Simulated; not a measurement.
# Ta6Al2C4, PBEsol with spin-orbit coupling: a self-consistent calculation at fixed positions

Program: an electronic-structure code (development build), plane waves with its own PAW datasets. The cell is strained, with displaced atoms. It was generated, and needn't be a real material. It carries a charge of -1 e.

## Input

Lengths are in Å, energies in eV and positions fractional. Keys for the starting density, mixing and convergence are left out.

```yaml
crystal:
  lattice:
    - [3.185987, -0.030821, 0.063986]
    - [-1.619686, 2.736709, -0.000952]
    - [0.396248, 0.221962, 19.56299]
  atoms:
    - { symbol: Ta, position: [0.687778, 0.323038, 0.638491] }
    - { symbol: Ta, position: [0.315187, 0.686649, 0.131888] }
    - { symbol: Ta, position: [0.697073, 0.351316, 0.861249] }
    - { symbol: Ta, position: [0.385666, 0.708253, 0.36254] }
    - { symbol: Ta, position: [0.970113, 0.947853, 0.502427] }
    - { symbol: Ta, position: [0.99774, 0.978297, 0.997719] }
    - { symbol: Al, position: [0.015251, 0.006276, 0.755041] }
    - { symbol: Al, position: [0.981898, 0.982638, 0.251422] }
    - { symbol: C, position: [0.328807, 0.642382, 0.567905] }
    - { symbol: C, position: [0.646649, 0.365023, 0.060283] }
    - { symbol: C, position: [0.347653, 0.656257, 0.927072] }
    - { symbol: C, position: [0.663052, 0.323171, 0.433747] }
kpoints:
  mp_grid: { grid: [7, 7, 1], shift: [0.0, 0.5, 0.5] }
magnetization:
  noncollinear: true
  spin_orbit: true
scf:
  occupations: { method: fermi_dirac }
hamiltonian:
  pseudopotentials: { kind: paw_fr }
  xc: pbesol
total_charge: -1
basis:
  ecutwfc: 420
```

## Result

- Free energy: -60997.4686 eV per cell, -5083.1224 eV per atom (its zero depends on the PAW datasets)
- Energy extrapolated to zero smearing: -60997.3976 eV per cell
- Valence electrons: 101
- k-points at the start of the run: 25
- Spin: spinor wavefunctions, with every site's spin moment under 0.01 μB

Electrons near each atom are the smooth valence density's integral over a sphere (radii in Å: Ta 1.40, Al 1.40, C 1.06). The spheres may overlap, only waves up to 11 Å⁻¹ are summed, and the values aren't ionic charges.

| Atom | Electrons |
|---|---|
| Ta 1 | 11.32 |
| Ta 2 | 11.29 |
| Ta 3 | 11.46 |
| Ta 4 | 11.34 |
| Ta 5 | 11.58 |
| Ta 6 | 11.64 |
| Al 7 | 2.27 |
| Al 8 | 2.19 |
| C 9 | 4.01 |
| C 10 | 4.05 |
| C 11 | 3.98 |
| C 12 | 3.95 |

Long-wave Fourier components of the smooth valence density, as the integral over the cell of the density times exp(-iG·r), in electrons:

| h k l | d, Å | Re | Im |
|---|---|---|---|
| 0 0 1 | 19.547 | 0.39 | 1.12 |
| 0 0 2 | 9.774 | 22.0 | 0.44 |
| 0 0 3 | 6.516 | 0.53 | -0.09 |
| 0 0 4 | 4.887 | -16.2 | -1.82 |
| 0 0 5 | 3.909 | -0.99 | -0.34 |
| 0 0 6 | 3.258 | 16.9 | -0.13 |
| 0 0 7 | 2.792 | -0.35 | 1.85 |
| 1 -1 0 | 2.772 | -4.69 | -1.28 |
| 1 -1 1 | 2.754 | 11.1 | -1.54 |
| 1 -1 -1 | 2.736 | -10.9 | -0.64 |
| 1 0 0 | 2.724 | -3.25 | 2.85 |
| 0 1 0 | 2.720 | -2.74 | 3.73 |
| 1 0 1 | 2.715 | -10.8 | 0.06 |
| 0 1 1 | 2.703 | 11.6 | -2.27 |

This state isn't known to be the ground state.
